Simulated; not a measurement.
# Fe6Tl2Au6, PBE: a self-consistent calculation at fixed positions

Program: an electronic-structure code (development build), plane waves with its own PAW datasets. The cell is a known structure type with other elements put in, then strained and with its atoms displaced. It was generated, and needn't be a real material.

## Input

Lengths are in Å, energies in eV and positions fractional. Keys for the starting density, mixing and convergence are left out.

```yaml
crystal:
  lattice:
    - [8.715894, -0.099281, 0.19558]
    - [-4.443927, 7.270186, -0.1076]
    - [0.088335, -0.005117, 3.835671]
  atoms:
    - { symbol: Fe, position: [0.18379, 0.15648, 0.239405] }
    - { symbol: Fe, position: [0.04142, 0.187318, 0.749958] }
    - { symbol: Fe, position: [0.850534, 0.028987, 0.24098] }
    - { symbol: Fe, position: [0.824659, 0.867862, 0.739838] }
    - { symbol: Fe, position: [0.976565, 0.829802, 0.254629] }
    - { symbol: Fe, position: [0.134725, 0.969679, 0.712289] }
    - { symbol: Tl, position: [0.644679, 0.336766, 0.264564] }
    - { symbol: Tl, position: [0.350813, 0.667838, 0.708199] }
    - { symbol: Au, position: [0.034835, 0.362459, 0.227429] }
    - { symbol: Au, position: [0.664574, 0.030949, 0.741728] }
    - { symbol: Au, position: [0.651456, 0.679531, 0.202425] }
    - { symbol: Au, position: [0.957689, 0.634893, 0.768694] }
    - { symbol: Au, position: [0.320451, 0.960263, 0.275905] }
    - { symbol: Au, position: [0.335154, 0.301908, 0.763574] }
kpoints:
  mp_grid: { grid: [3, 3, 5], shift: [0.5, 0.0, 0.5] }
magnetization:
  spin_polarized: false
scf:
  occupations: { method: fermi_dirac }
  lower_state_search: "off"
hamiltonian:
  pseudopotentials: { kind: paw }
  xc: pbe
basis:
  ecutwfc: 420
```

## Result

- Free energy: -128657.1713 eV per cell, -9189.7979 eV per atom (its zero depends on the PAW datasets)
- Energy extrapolated to zero smearing: -128656.7384 eV per cell
- Valence electrons: 236
- k-points at the start of the run: 23
- Spin: not polarised

Electrons near each atom are the smooth valence density's integral over a sphere (radii in Å: Fe 1.40, Tl 1.40, Au 1.40). The spheres may overlap, only waves up to 11 Å⁻¹ are summed, and the values aren't ionic charges.

| Atom | Electrons |
|---|---|
| Fe 1 | 16.72 |
| Fe 2 | 16.67 |
| Fe 3 | 16.41 |
| Fe 4 | 16.54 |
| Fe 5 | 16.48 |
| Fe 6 | 16.70 |
| Tl 7 | 11.23 |
| Tl 8 | 11.22 |
| Au 9 | 17.94 |
| Au 10 | 17.91 |
| Au 11 | 18.03 |
| Au 12 | 17.91 |
| Au 13 | 17.94 |
| Au 14 | 18.30 |

Long-wave Fourier components of the smooth valence density, as its integral over the cell times exp(-iG·r), in electrons:

| h k l | d, Å | Re | Im |
|---|---|---|---|
| 1 -1 0 | 7.534 | 48.5 | 0.53 |
| 1 0 0 | 7.381 | 45.6 | -2.09 |
| 0 1 0 | 7.219 | 47.3 | -1.82 |
| 2 -1 0 | 4.354 | -4.40 | -2.74 |
| 1 -2 0 | 4.254 | -5.61 | 3.62 |
| 1 1 0 | 4.171 | -15.3 | -1.51 |
| 0 0 1 | 3.833 | 0.25 | 0.17 |
| 2 -2 0 | 3.767 | -4.51 | -1.00 |
| 2 0 0 | 3.691 | -4.84 | -3.67 |
| 0 2 0 | 3.610 | -4.84 | 2.01 |
| 1 -1 1 | 3.473 | -4.76 | 4.19 |
| 1 0 1 | 3.455 | 7.81 | 6.52 |
| 0 1 -1 | 3.388 | -2.69 | -3.19 |
| 0 1 1 | 3.382 | -13.1 | -0.09 |

This state isn't known to be the ground state.
